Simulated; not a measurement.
# Si3C3Ni2Cd2, PBE: a self-consistent calculation at fixed positions

Program: an electronic-structure code (development build), plane waves with its own PAW datasets. The cell is a stack of two films. It was generated, and needn't be a real material.

## Input

Lengths are in Å, energies in eV and positions fractional. Keys for the starting density, mixing and convergence are left out.

```yaml
crystal:
  lattice:
    - [3.165587, 0.002813, -0.001764]
    - [0.773678, 2.963935, -4.0e-06]
    - [-0.008211, 0.002119, 14.724904]
  atoms:
    - { symbol: Si, position: [0.251316, 0.467911, 0.060954] }
    - { symbol: Si, position: [0.559655, 0.771018, 0.203714] }
    - { symbol: Si, position: [0.904215, 0.077777, 0.353108] }
    - { symbol: C, position: [0.596694, 0.802967, 0.092982] }
    - { symbol: C, position: [0.936682, 0.146064, 0.236804] }
    - { symbol: C, position: [0.217581, 0.518826, 0.399023] }
    - { symbol: Ni, position: [0.265346, 0.889061, 0.55237] }
    - { symbol: Ni, position: [0.200251, 0.874733, 0.787434] }
    - { symbol: Cd, position: [0.717158, 0.449995, 0.669619] }
    - { symbol: Cd, position: [0.753677, 0.43252, 0.914615] }
kpoints:
  mp_grid: { grid: [6, 6, 2], shift: [0.0, 0.5, 0.0] }
magnetization:
  spin_polarized: false
scf:
  occupations: { method: fermi_dirac, width: 0.0323 }
  lower_state_search: "off"
hamiltonian:
  pseudopotentials: { kind: paw }
  xc: pbe
basis:
  ecutwfc: 420
```

## Result

- Free energy: -30840.6854 eV per cell, -3084.0685 eV per atom (its zero depends on the PAW datasets)
- Energy extrapolated to zero smearing: -30840.6748 eV per cell
- Valence electrons: 100
- k-points at the start of the run: 36
- Spin: not polarised

Electrons near each atom are the smooth valence density's integral over a sphere (radii in Å: Si 1.40, C 1.06, Ni 1.38, Cd 1.40). The spheres may overlap, only waves up to 11 Å⁻¹ are summed, and the values aren't ionic charges.

| Atom | Electrons |
|---|---|
| Si 1 | 4.00 |
| Si 2 | 4.63 |
| Si 3 | 4.30 |
| C 4 | 4.30 |
| C 5 | 4.13 |
| C 6 | 3.66 |
| Ni 7 | 17.19 |
| Ni 8 | 17.40 |
| Cd 9 | 18.91 |
| Cd 10 | 18.83 |

Long-wave Fourier components of the smooth valence density, as its integral over the cell times exp(-iG·r), in electrons:

| h k l | d, Å | Re | Im |
|---|---|---|---|
| 0 0 1 | 14.725 | -2.58 | 33.8 |
| 0 0 2 | 7.362 | -5.07 | -3.47 |
| 0 0 3 | 4.908 | -1.94 | 12.4 |
| 0 0 4 | 3.681 | -4.66 | -0.47 |
| 1 0 0 | 3.062 | 1.06 | 0.17 |
| 1 0 -1 | 2.999 | 1.60 | 16.7 |
| 1 0 1 | 2.997 | 0.50 | 17.0 |
| 0 1 0 | 2.963 | -5.02 | 9.64 |
| 0 0 5 | 2.945 | -4.33 | 11.1 |
| 0 1 1 | 2.905 | -16.1 | -12.3 |
| 0 1 -1 | 2.905 | -4.68 | -1.15 |
| 1 0 -2 | 2.829 | -5.10 | -10.1 |
| 1 0 2 | 2.826 | -5.71 | 6.38 |
| 0 1 2 | 2.749 | 2.33 | -3.80 |

This state isn't known to be the ground state.
